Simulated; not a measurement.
# Bi2Zn2K4, PBE: a self-consistent calculation at fixed positions

Program: an electronic-structure code (development build), plane waves with its own PAW datasets. The cell is a known structure type with other elements put in, at an estimated volume. It was generated, and needn't be a real material.

## Input

Lengths are in Å, energies in eV and positions fractional. Keys for the starting density, mixing and convergence are left out.

```yaml
crystal:
  lattice:
    - [5.272246, 4.183847, 0.0]
    - [5.272246, -4.183847, 0.0]
    - [0.0, 0.0, -6.320704]
  atoms:
    - { symbol: Bi, position: [0.2302, 0.7698, 0.75] }
    - { symbol: Bi, position: [0.7698, 0.2302, 0.25] }
    - { symbol: Zn, position: [0.496, 0.496, 0.0] }
    - { symbol: Zn, position: [0.504, 0.504, 0.5] }
    - { symbol: K, position: [0.678, 0.976, 0.737] }
    - { symbol: K, position: [0.322, 0.024, 0.237] }
    - { symbol: K, position: [0.976, 0.678, 0.263] }
    - { symbol: K, position: [0.024, 0.322, 0.763] }
kpoints:
  mp_grid: { grid: [3, 3, 3], shift: [0.0, 0.0, 0.0] }
magnetization:
  spin_polarized: false
scf:
  occupations: { method: cold, width: 0.2962 }
  lower_state_search: "off"
hamiltonian:
  pseudopotentials: { kind: paw }
  xc: pbe
basis:
  ecutwfc: 420
```

## Result

- Free energy: -37583.7375 eV per cell, -4697.9672 eV per atom (its zero depends on the PAW datasets)
- Energy extrapolated to zero smearing: -37583.7344 eV per cell
- Valence electrons: 90
- k-points at the start of the run: 8
- Spin: not polarised

Electrons near each atom are the smooth valence density's integral over a sphere (radii in Å: Bi 1.40, Zn 1.40, K 1.40). The spheres may overlap, only waves up to 11 Å⁻¹ are summed, and the values aren't ionic charges.

| Atom | Electrons |
|---|---|
| Bi 1 | 12.92 |
| Bi 2 | 12.92 |
| Zn 3 | 11.06 |
| Zn 4 | 11.06 |
| K 5 | 7.85 |
| K 6 | 7.85 |
| K 7 | 7.85 |
| K 8 | 7.85 |

Long-wave Fourier components of the smooth valence density, as its integral over the cell times exp(-iG·r), in electrons:

| h k l | d, Å | Re | Im |
|---|---|---|---|
| 0 1 0 | 6.555 | -10.3 | 0.00 |
| 1 0 0 | 6.555 | -10.3 | 0.00 |
| 1 1 0 | 5.272 | 29.1 | 0.00 |
| 0 1 1 | 4.550 | -12.2 | -1.64 |
| 0 1 -1 | 4.550 | 12.2 | -1.64 |
| 1 0 1 | 4.550 | 12.2 | -1.64 |
| 1 0 -1 | 4.550 | -12.2 | -1.64 |
| 1 -1 0 | 4.184 | -8.62 | 0.00 |
| 1 1 1 | 4.049 | 0.00 | -0.69 |
| 1 1 -1 | 4.049 | 0.00 | -0.69 |
| 1 -1 1 | 3.489 | -17.0 | 0.00 |
| 1 -1 -1 | 3.489 | 17.0 | 0.00 |
| 0 2 0 | 3.277 | 4.56 | 0.00 |
| 2 0 0 | 3.277 | 4.56 | 0.00 |

This state isn't known to be the ground state.
